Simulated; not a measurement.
# Ba2Cd2Hg2F2, PBE: a self-consistent calculation at fixed positions

Program: an electronic-structure code (development build), plane waves with its own PAW datasets. The cell is a known structure type with other elements put in, then strained and with its atoms displaced. It was generated, and needn't be a real material.

## Input

Lengths are in Å, energies in eV and positions fractional. Keys for the starting density, mixing and convergence are left out.

```yaml
crystal:
  lattice:
    - [4.335293, 0.023341, -0.065086]
    - [0.023341, 4.410707, -0.030656]
    - [-0.138438, -0.065206, 9.324751]
  atoms:
    - { symbol: Ba, position: [0.262317, 0.229514, 0.344739] }
    - { symbol: Ba, position: [0.781041, 0.747735, 0.665746] }
    - { symbol: Cd, position: [0.277698, 0.758967, 0.004306] }
    - { symbol: Cd, position: [0.8048, 0.23802, 0.997747] }
    - { symbol: Hg, position: [0.256154, 0.284801, 0.806734] }
    - { symbol: Hg, position: [0.749965, 0.747361, 0.191319] }
    - { symbol: F, position: [0.237723, 0.719355, 0.504198] }
    - { symbol: F, position: [0.728423, 0.240518, 0.509949] }
kpoints:
  mp_grid: { grid: [4, 4, 2], shift: [0.5, 0.0, 0.5] }
magnetization:
  spin_polarized: false
scf:
  occupations: { method: fermi_dirac }
  lower_state_search: "off"
hamiltonian:
  pseudopotentials: { kind: paw }
  xc: pbe
basis:
  ecutwfc: 420
```

## Result

- Free energy: -57657.9790 eV per cell, -7207.2474 eV per atom (its zero depends on the PAW datasets)
- Energy extrapolated to zero smearing: -57657.9326 eV per cell
- Valence electrons: 114
- k-points at the start of the run: 16
- Spin: not polarised

Electrons near each atom are the smooth valence density's integral over a sphere (radii in Å: Ba 1.40, Cd 1.40, Hg 1.40, F 0.96). The spheres may overlap, only waves up to 11 Å⁻¹ are summed, and the values aren't ionic charges.

| Atom | Electrons |
|---|---|
| Ba 1 | 7.40 |
| Ba 2 | 7.42 |
| Cd 3 | 18.88 |
| Cd 4 | 18.86 |
| Hg 5 | 18.75 |
| Hg 6 | 18.74 |
| F 7 | 6.70 |
| F 8 | 6.71 |

Long-wave Fourier components of the smooth valence density, as its integral over the cell times exp(-iG·r), in electrons:

| h k l | d, Å | Re | Im |
|---|---|---|---|
| 0 0 1 | 9.321 | 28.5 | 0.76 |
| 0 0 2 | 4.660 | 16.5 | -1.53 |
| 0 1 0 | 4.410 | -1.74 | 0.35 |
| 1 0 0 | 4.334 | 2.36 | -0.82 |
| 0 1 -1 | 4.008 | -18.8 | 4.17 |
| 1 0 -1 | 3.975 | -16.3 | -0.90 |
| 0 1 1 | 3.966 | 21.4 | -2.81 |
| 1 0 1 | 3.886 | 21.0 | 0.61 |
| 0 1 -2 | 3.225 | -21.7 | 0.66 |
| 1 0 -2 | 3.222 | -21.6 | 0.01 |
| 0 1 2 | 3.182 | 27.9 | -1.76 |
| 1 0 2 | 3.128 | 25.0 | -1.73 |
| 1 1 0 | 3.107 | 5.09 | -0.68 |
| 0 0 3 | 3.107 | 0.74 | -0.16 |

This state isn't known to be the ground state.
